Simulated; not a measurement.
# Fe2Cr2, LDA with spin-orbit coupling: a self-consistent calculation at fixed positions

Program: an electronic-structure code (development build), plane waves with its own PAW datasets. The cell is a known structure type with other elements put in, at an estimated volume. It was generated, and needn't be a real material.

## Input

Lengths are in Å, energies in eV and positions fractional. Keys for the starting density, mixing and convergence are left out.

```yaml
crystal:
  lattice:
    - [4.62103074, 0.0, 0.0]
    - [0.0, 4.07126226, 0.0]
    - [-0.40253002, 0.0, 2.82831895]
  atoms:
    - { symbol: Fe, position: [0.267, 0.25, 0.561], spin: 4, spin_axis: [-0.1409, 0.0, 0.99002] }
    - { symbol: Fe, position: [0.733, 0.75, 0.439], spin: -4, spin_axis: [-0.1409, 0.0, 0.99002] }
    - { symbol: Cr, position: [0.83, 0.25, 0.966], spin: 3, spin_axis: [-0.1409, 0.0, 0.99002] }
    - { symbol: Cr, position: [0.17, 0.75, 0.034], spin: -3, spin_axis: [-0.1409, 0.0, 0.99002] }
kpoints:
  mp_grid: { grid: [4, 5, 6], shift: [0.0, 0.0, 0.5] }
magnetization:
  noncollinear: true
  spin_orbit: true
scf:
  occupations: { method: fermi_dirac, width: 0.0573 }
hamiltonian:
  pseudopotentials: { kind: paw_fr }
  xc: lda
basis:
  ecutwfc: 420
```

## Result

- Free energy: -15484.0150 eV per cell, -3871.0037 eV per atom (its zero depends on the PAW datasets)
- Energy extrapolated to zero smearing: -15483.9783 eV per cell
- Valence electrons: 60
- k-points at the start of the run: 60
- Spin: spinor wavefunctions
- Total spin moment of the cell: about (0.0, 0.0, 0.0) μB

Electrons near each atom are the smooth valence density's integral over a sphere (radii in Å: Fe 1.40, Cr 1.40). The spheres may overlap, only waves up to 11 Å⁻¹ are summed, and the values aren't ionic charges. The spin moments are the program's own, under a smooth weight round each atom that overlaps its neighbours', so an atom can show some of a neighbour's spin and they needn't add up to the total.

| Atom | Electrons | Spin moment (x, y, z), μB |
|---|---|---|
| Fe 1 | 15.79 | -0.21, 0.00, 1.44 |
| Fe 2 | 15.79 | 0.21, 0.00, -1.44 |
| Cr 3 | 13.62 | -0.05, 0.00, 0.41 |
| Cr 4 | 13.62 | 0.05, 0.00, -0.41 |

Long-wave Fourier components of the smooth valence density, as the integral over the cell of the density times exp(-iG·r), in electrons:

| h k l | d, Å | Re | Im |
|---|---|---|---|
| 1 0 0 | 4.575 | 8.32 | 0.00 |
| 1 1 0 | 3.041 | -6.38 | 0.00 |
| 1 -1 0 | 3.041 | 6.38 | 0.00 |
| 0 0 1 | 2.828 | -2.90 | 0.00 |
| 1 0 -1 | 2.573 | 5.32 | 0.00 |
| 0 1 1 | 2.323 | 10.4 | 0.00 |
| 0 1 -1 | 2.323 | -10.4 | 0.00 |
| 2 0 0 | 2.288 | -26.4 | 0.00 |
| 1 0 1 | 2.267 | 13.1 | 0.00 |
| 1 1 -1 | 2.175 | 28.1 | 0.00 |
| 1 -1 -1 | 2.175 | -28.1 | 0.00 |
| 0 2 0 | 2.036 | -30.2 | 0.00 |
| 2 1 0 | 1.994 | 14.5 | 0.00 |
| 2 -1 0 | 1.994 | -14.5 | 0.00 |

This state isn't known to be the ground state.
